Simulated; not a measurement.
# GdS2Na, PBE with on-site exact exchange: a self-consistent calculation at fixed positions

Program: an electronic-structure code (development build), plane waves with its own PAW datasets. The cell is strained, with displaced atoms. It was generated, and needn't be a real material.

## Input

Lengths are in Å, energies in eV and positions fractional. Keys for the starting density, mixing and convergence are left out.

```yaml
crystal:
  lattice:
    - [4.074884, -0.033412, 0.013956]
    - [-2.066378, 3.631205, 0.034716]
    - [0.042392, -2.32997, 6.800879]
  atoms:
    - { symbol: Gd, position: [0.034676, 0.009228, 0.014264], spin: 7.0 }
    - { symbol: S, position: [0.22838, 0.545154, 0.7759] }
    - { symbol: S, position: [0.704858, 0.477523, 0.228199] }
    - { symbol: Na, position: [0.530778, 0.02161, 0.504973] }
kpoints:
  mp_grid: { grid: [5, 5, 3], shift: [0.5, 0.5, 0.0] }
magnetization:
  spin_polarized: true
scf:
  occupations: { method: fermi_dirac }
hamiltonian:
  pseudopotentials: { kind: paw }
  xc: pbe
  hubbard:
    projectors: all-electron-ortho-atomic
    sites: [{ species: Gd, l: f, exx: { coeff: 0.33 } }]
basis:
  ecutwfc: 420
```

## Result

- Free energy: -12612.5311 eV per cell, -3153.1328 eV per atom (its zero depends on the PAW datasets)
- Energy extrapolated to zero smearing: -12612.5311 eV per cell
- Valence electrons: 39
- k-points at the start of the run: 38
- Spin: collinear
- Total spin moment of the cell: about 7.0 μB

Electrons near each atom are the smooth valence density's integral over a sphere (radii in Å: Gd 1.40, S 1.32, Na 1.40). The spheres may overlap, only waves up to 11 Å⁻¹ are summed, and the values aren't ionic charges. The spin moments are the program's own, from other spheres that don't overlap.

| Atom | Electrons | Spin moment, μB |
|---|---|---|
| Gd 1 | 15.63 | 6.95 |
| S 2 | 5.34 | -0.04 |
| S 3 | 5.39 | -0.04 |
| Na 4 | 8.20 | 0.00 |

Eigenvalues of the Hubbard occupation matrices (spin up; spin down):

- Gd 1 4f: 1.00 1.00 1.00 1.00 1.00 1.00 1.00; 0.00 0.00 0.00 0.01 0.01 0.01 0.01

Long-wave Fourier components of the smooth valence density, as its integral over the cell times exp(-iG·r), in electrons:

| h k l | d, Å | Re | Im |
|---|---|---|---|
| 0 0 1 | 6.827 | 8.94 | -1.13 |
| 0 1 -1 | 3.544 | 5.15 | 1.08 |
| 1 -1 0 | 3.524 | 3.57 | -1.74 |
| 1 0 0 | 3.484 | 3.92 | -1.27 |
| 0 1 0 | 3.433 | 11.9 | -1.15 |
| 0 0 2 | 3.414 | 12.0 | -2.33 |
| 1 -1 1 | 3.369 | 11.7 | -5.19 |
| 1 0 -1 | 3.315 | 11.8 | -3.99 |
| 1 -1 -1 | 2.938 | 21.5 | 0.58 |
| 1 0 1 | 2.927 | 21.0 | -3.53 |
| 0 1 -2 | 2.920 | 21.7 | 0.51 |
| 0 1 1 | 2.742 | 1.50 | -0.19 |
| 1 -1 2 | 2.686 | 1.85 | -2.58 |
| 1 0 -2 | 2.649 | 2.07 | 0.21 |

This state isn't known to be the ground state.
